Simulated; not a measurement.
# Ce2Ni2In4, PBE +U: a self-consistent calculation at fixed positions

Program: an electronic-structure code (development build), plane waves with its own PAW datasets. The cell is a known structure type with other elements put in, then strained and with its atoms displaced. It was generated, and needn't be a real material.

## Input

Lengths are in Å, energies in eV and positions fractional. Keys for the starting density, mixing and convergence are left out.

```yaml
crystal:
  lattice:
    - [4.24859, 0.024943, -0.028297]
    - [2.094057, -5.2197, -0.028796]
    - [0.049459, -0.021117, -7.517443]
  atoms:
    - { symbol: Ce, position: [0.016175, 0.952398, 0.745517] }
    - { symbol: Ce, position: [0.948827, 0.063737, 0.280977] }
    - { symbol: Ni, position: [0.753262, 0.43879, 0.710384] }
    - { symbol: Ni, position: [0.230953, 0.526221, 0.274111] }
    - { symbol: In, position: [0.349422, 0.324306, 0.920845] }
    - { symbol: In, position: [0.647582, 0.668557, 0.43507] }
    - { symbol: In, position: [0.710789, 0.709714, 0.044894] }
    - { symbol: In, position: [0.345575, 0.313193, 0.53571] }
kpoints:
  mp_grid: { grid: [5, 4, 3], shift: [0.5, 0.0, 0.5] }
magnetization:
  spin_polarized: false
scf:
  occupations: { method: fermi_dirac }
hamiltonian:
  pseudopotentials: { kind: paw }
  xc: pbe
  hubbard:
    projectors: all-electron-ortho-atomic
    sites: [{ species: In, l: d, u_eff: 8.81 }]
basis:
  ecutwfc: 420
```

## Result

- Free energy: -47222.4120 eV per cell, -5902.8015 eV per atom (its zero depends on the PAW datasets)
- Energy extrapolated to zero smearing: -47222.1449 eV per cell
- Valence electrons: 112
- k-points at the start of the run: 31
- Spin: not polarised

Electrons near each atom are the smooth valence density's integral over a sphere (radii in Å: Ce 1.40, Ni 1.38, In 1.40). The spheres may overlap, only waves up to 11 Å⁻¹ are summed, and the values aren't ionic charges.

| Atom | Electrons |
|---|---|
| Ce 1 | 9.44 |
| Ce 2 | 9.39 |
| Ni 3 | 17.92 |
| Ni 4 | 17.91 |
| In 5 | 11.60 |
| In 6 | 11.84 |
| In 7 | 11.57 |
| In 8 | 11.93 |

Eigenvalues of the Hubbard occupation matrices (for one spin):

- In 5 4d: 1.00 1.00 1.00 1.00 1.00
- In 6 4d: 1.00 1.00 1.00 1.00 1.00
- In 7 4d: 1.00 1.00 1.00 1.00 1.00
- In 8 4d: 1.00 1.00 1.00 1.00 1.00

Long-wave Fourier components of the smooth valence density, as the integral over the cell of the density times exp(-iG·r), in electrons:

| h k l | d, Å | Re | Im |
|---|---|---|---|
| 0 0 1 | 7.517 | -9.71 | 0.14 |
| 0 1 0 | 5.232 | -32.0 | -4.01 |
| 0 1 1 | 4.306 | 21.7 | 5.19 |
| 0 1 -1 | 4.283 | -9.19 | 2.70 |
| 1 0 0 | 3.952 | -3.46 | 2.81 |
| 1 1 0 | 3.920 | -1.98 | 4.90 |
| 0 0 2 | 3.758 | -12.8 | 4.81 |
| 1 0 1 | 3.513 | -14.8 | -1.17 |
| 1 1 1 | 3.497 | 11.0 | 9.13 |
| 1 0 -1 | 3.484 | 17.8 | 2.65 |
| 1 1 -1 | 3.455 | -22.2 | -0.82 |
| 0 1 2 | 3.061 | 6.32 | 3.58 |
| 0 1 -2 | 3.044 | 7.60 | 3.37 |
| 1 0 2 | 2.737 | -7.52 | -0.91 |

This state isn't known to be the ground state. Spin polarisation was switched off, and a magnetic state may lie much lower.
